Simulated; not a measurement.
# Bi4La2Au2, r2SCAN: a self-consistent calculation at fixed positions

Program: an electronic-structure code (development build), plane waves with its own PAW datasets. The cell is a known structure type with other elements put in, at an estimated volume, with no exact symmetry. It was generated, and needn't be a real material.

## Input

Lengths are in Å, energies in eV and positions fractional. Keys for the starting density, mixing and convergence are left out.

```yaml
crystal:
  lattice:
    - [4.64494604, -0.01891108, -0.02134895]
    - [-0.01891108, 4.60075176, 0.05698162]
    - [-0.04588297, 0.12246877, 9.62760717]
  atoms:
    - { symbol: Bi, position: [0.259826, 0.249811, 0.831621] }
    - { symbol: Bi, position: [0.769027, 0.761842, 0.176867] }
    - { symbol: La, position: [0.752206, 0.756406, 0.763041] }
    - { symbol: La, position: [0.240936, 0.255992, 0.232471] }
    - { symbol: Bi, position: [0.743277, 0.249679, 0.481443] }
    - { symbol: Bi, position: [0.25242, 0.750365, 0.502678] }
    - { symbol: Au, position: [0.728378, 0.24993, 0.015029] }
    - { symbol: Au, position: [0.223259, 0.773386, 0.994331] }
kpoints:
  mp_grid: { grid: [4, 4, 2], shift: [0.0, 0.0, 0.5] }
magnetization:
  spin_polarized: false
scf:
  occupations: { method: fermi_dirac, width: 0.03 }
  lower_state_search: "off"
hamiltonian:
  pseudopotentials: { kind: paw }
  xc: r2scan
basis:
  ecutwfc: 500
```

## Result

- Free energy: -88505.4499 eV per cell, -11063.1812 eV per atom (its zero depends on the PAW datasets)
- Energy extrapolated to zero smearing: -88505.4481 eV per cell
- Valence electrons: 120
- k-points at the start of the run: 16
- Spin: not polarised

Electrons near each atom are the smooth valence density's integral over a sphere (radii in Å: Bi 1.40, La 1.40, Au 1.40). The spheres may overlap, only waves up to 11 Å⁻¹ are summed, and the values aren't ionic charges.

| Atom | Electrons |
|---|---|
| Bi 1 | 13.05 |
| Bi 2 | 13.05 |
| La 3 | 8.22 |
| La 4 | 8.27 |
| Bi 5 | 12.92 |
| Bi 6 | 12.91 |
| Au 7 | 18.05 |
| Au 8 | 18.06 |

Long-wave Fourier components of the smooth valence density, as its integral over the cell times exp(-iG·r), in electrons:

| h k l | d, Å | Re | Im |
|---|---|---|---|
| 0 0 1 | 9.625 | 23.1 | -2.77 |
| 0 0 2 | 4.812 | 26.7 | 0.71 |
| 1 0 0 | 4.645 | 0.98 | -0.02 |
| 0 1 0 | 4.599 | 3.15 | -0.24 |
| 1 0 -1 | 4.198 | -8.10 | 1.04 |
| 0 1 1 | 4.191 | 5.35 | -0.98 |
| 1 0 1 | 4.168 | 10.8 | -2.22 |
| 0 1 -1 | 4.110 | -0.54 | -0.70 |
| 0 1 2 | 3.368 | 13.3 | -0.82 |
| 1 0 -2 | 3.357 | -14.4 | -0.22 |
| 1 0 2 | 3.327 | 12.8 | -2.08 |
| 0 1 -2 | 3.284 | -10.0 | -0.18 |
| 1 -1 0 | 3.281 | -15.6 | -6.27 |
| 1 1 0 | 3.255 | 16.3 | 4.55 |

This state isn't known to be the ground state.
